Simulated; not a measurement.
# K2Se4Nb2, PBE: a self-consistent calculation at fixed positions

Program: an electronic-structure code (development build), plane waves with its own PAW datasets. The cell is a crystal's, with a point defect. It was generated, and needn't be a real material.

## Input

Lengths are in Å, energies in eV and positions fractional. Keys for the starting density, mixing and convergence are left out.

```yaml
crystal:
  lattice:
    - [3.437651, -0.03162, 0.008519]
    - [-1.746209, 2.909033, -0.007169]
    - [0.041714, -0.016452, 16.62769]
  atoms:
    - { symbol: K, position: [0.026642, 0.007021, 0.004989] }
    - { symbol: K, position: [0.986704, 0.968786, 0.504289] }
    - { symbol: Se, position: [0.337679, 0.681697, 0.150573] }
    - { symbol: Nb, position: [0.691623, 0.347134, 0.652616], spin: 1, spin_axis: [1.0, 0.0, 0.0] }
    - { symbol: Se, position: [0.345049, 0.687943, 0.349785] }
    - { symbol: Se, position: [0.647243, 0.339859, 0.850977] }
    - { symbol: Nb, position: [0.973755, 0.967044, 0.261106], spin: 1, spin_axis: [-0.5, 0.86602, 0.0] }
    - { symbol: Se, position: [0.007322, 0.012006, 0.75603] }
kpoints:
  mp_grid: { grid: [6, 6, 1], shift: [0.5, 0.0, 0.5] }
magnetization:
  noncollinear: true
  spin_orbit: false
scf:
  occupations: { method: fermi_dirac }
hamiltonian:
  pseudopotentials: { kind: paw }
  xc: pbe
total_charge: 1
basis:
  ecutwfc: 420
```

## Result

- Free energy: -34068.4547 eV per cell, -4258.5568 eV per atom (its zero depends on the PAW datasets)
- Energy extrapolated to zero smearing: -34068.3479 eV per cell
- Valence electrons: 107
- k-points at the start of the run: 18
- Spin: spinor wavefunctions
- Total spin moment of the cell: about (1.1, 0.0, 0.0) μB

Electrons near each atom are the smooth valence density's integral over a sphere (radii in Å: K 1.40, Se 1.40, Nb 1.40). The spheres may overlap, only waves up to 11 Å⁻¹ are summed, and the values aren't ionic charges. The spin moments are the program's own, under a smooth weight round each atom that overlaps its neighbours', so an atom can show some of a neighbour's spin and they needn't add up to the total.

| Atom | Electrons | Spin moment (x, y, z), μB |
|---|---|---|
| K 1 | 7.91 | 0.01, 0.00, 0.00 |
| K 2 | 7.97 | 0.05, 0.00, 0.00 |
| Se 3 | 15.08 | 0.00, 0.00, 0.00 |
| Nb 4 | 11.24 | 0.49, 0.00, 0.00 |
| Se 5 | 15.39 | 0.00, 0.00, 0.00 |
| Se 6 | 15.03 | 0.09, 0.00, 0.00 |
| Nb 7 | 11.50 | -0.03, 0.00, 0.00 |
| Se 8 | 15.30 | 0.03, 0.00, 0.00 |

Long-wave Fourier components of the smooth valence density, as its integral over the cell times exp(-iG·r), in electrons:

| h k l | d, Å | Re | Im |
|---|---|---|---|
| 0 0 1 | 16.628 | 1.74 | 0.56 |
| 0 0 2 | 8.314 | -28.5 | 5.13 |
| 0 0 3 | 5.543 | -2.61 | -4.91 |
| 0 0 4 | 4.157 | -4.61 | -7.19 |
| 0 0 5 | 3.325 | -1.46 | 8.27 |
| 1 -1 0 | 2.979 | 7.90 | 1.41 |
| 1 -1 1 | 2.936 | 26.2 | 4.72 |
| 1 0 0 | 2.931 | 6.50 | -3.29 |
| 1 -1 -1 | 2.930 | -26.6 | -10.6 |
| 0 1 0 | 2.893 | 8.72 | 6.66 |
| 1 0 1 | 2.888 | -27.0 | 6.62 |
| 1 0 -1 | 2.885 | 22.3 | -6.30 |
| 0 1 -1 | 2.851 | -30.5 | -7.17 |
| 0 1 1 | 2.849 | 27.6 | -0.26 |

This state isn't known to be the ground state.
